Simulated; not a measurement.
# TiOs, r2SCAN with spin-orbit coupling: a self-consistent calculation at fixed positions

Program: an electronic-structure code (development build), plane waves with its own PAW datasets. The cell is strained, with displaced atoms. It was generated, and needn't be a real material.

## Input

Lengths are in Å, energies in eV and positions fractional. Keys for the starting density, mixing and convergence are left out.

```yaml
crystal:
  lattice:
    - [3.034091, -0.048852, -0.057956]
    - [-0.048852, 2.996109, -0.004561]
    - [-0.057956, -0.004561, 3.055834]
  atoms:
    - { symbol: Ti, position: [0.52907, 0.399893, 0.442068], spin: 1, spin_axis: [-0.01896, -0.00149, 0.99982] }
    - { symbol: Os, position: [0.983741, 0.938523, 0.918956], spin: 2, spin_axis: [-0.01896, -0.00149, 0.99982] }
kpoints:
  mp_grid: { grid: [6, 6, 6], shift: [0.0, 0.0, 0.0] }
magnetization:
  noncollinear: true
  spin_orbit: true
scf:
  occupations: { method: fermi_dirac }
hamiltonian:
  pseudopotentials: { kind: paw_fr }
  xc: r2scan
basis:
  ecutwfc: 500
```

## Result

- Free energy: -13877.8841 eV per cell, -6938.9420 eV per atom (its zero depends on the PAW datasets)
- Energy extrapolated to zero smearing: -13877.8775 eV per cell
- Valence electrons: 28
- k-points at the start of the run: 216
- Spin: spinor wavefunctions, with every site's spin moment under 0.01 μB

Electrons near each atom are the smooth valence density's integral over a sphere (radii in Å: Ti 1.40, Os 1.40). The spheres may overlap, only waves up to 11 Å⁻¹ are summed, and the values aren't ionic charges.

| Atom | Electrons |
|---|---|
| Ti 1 | 11.57 |
| Os 2 | 15.18 |

Long-wave Fourier components of the smooth valence density, as its integral over the cell times exp(-iG·r), in electrons:

| h k l | d, Å | Re | Im |
|---|---|---|---|
| 0 0 1 | 3.054 | 1.17 | 1.91 |
| 1 0 0 | 3.031 | 1.91 | 2.31 |
| 0 1 0 | 2.995 | 2.53 | -0.89 |
| 1 0 -1 | 2.194 | 10.1 | -5.15 |
| 1 -1 0 | 2.166 | 9.23 | -5.45 |
| 0 1 -1 | 2.143 | 10.7 | 0.65 |
| 0 1 1 | 2.134 | 6.38 | 8.78 |
| 1 0 1 | 2.112 | 9.57 | 4.13 |
| 1 1 0 | 2.097 | 9.43 | 4.77 |
| 1 -1 -1 | 1.787 | 1.24 | 0.90 |
| 1 1 -1 | 1.752 | -0.11 | -0.40 |
| 1 -1 1 | 1.747 | 0.16 | 2.53 |
| 1 1 1 | 1.706 | -0.66 | 0.27 |
| 0 0 2 | 1.527 | 3.68 | 4.29 |

This state isn't known to be the ground state.
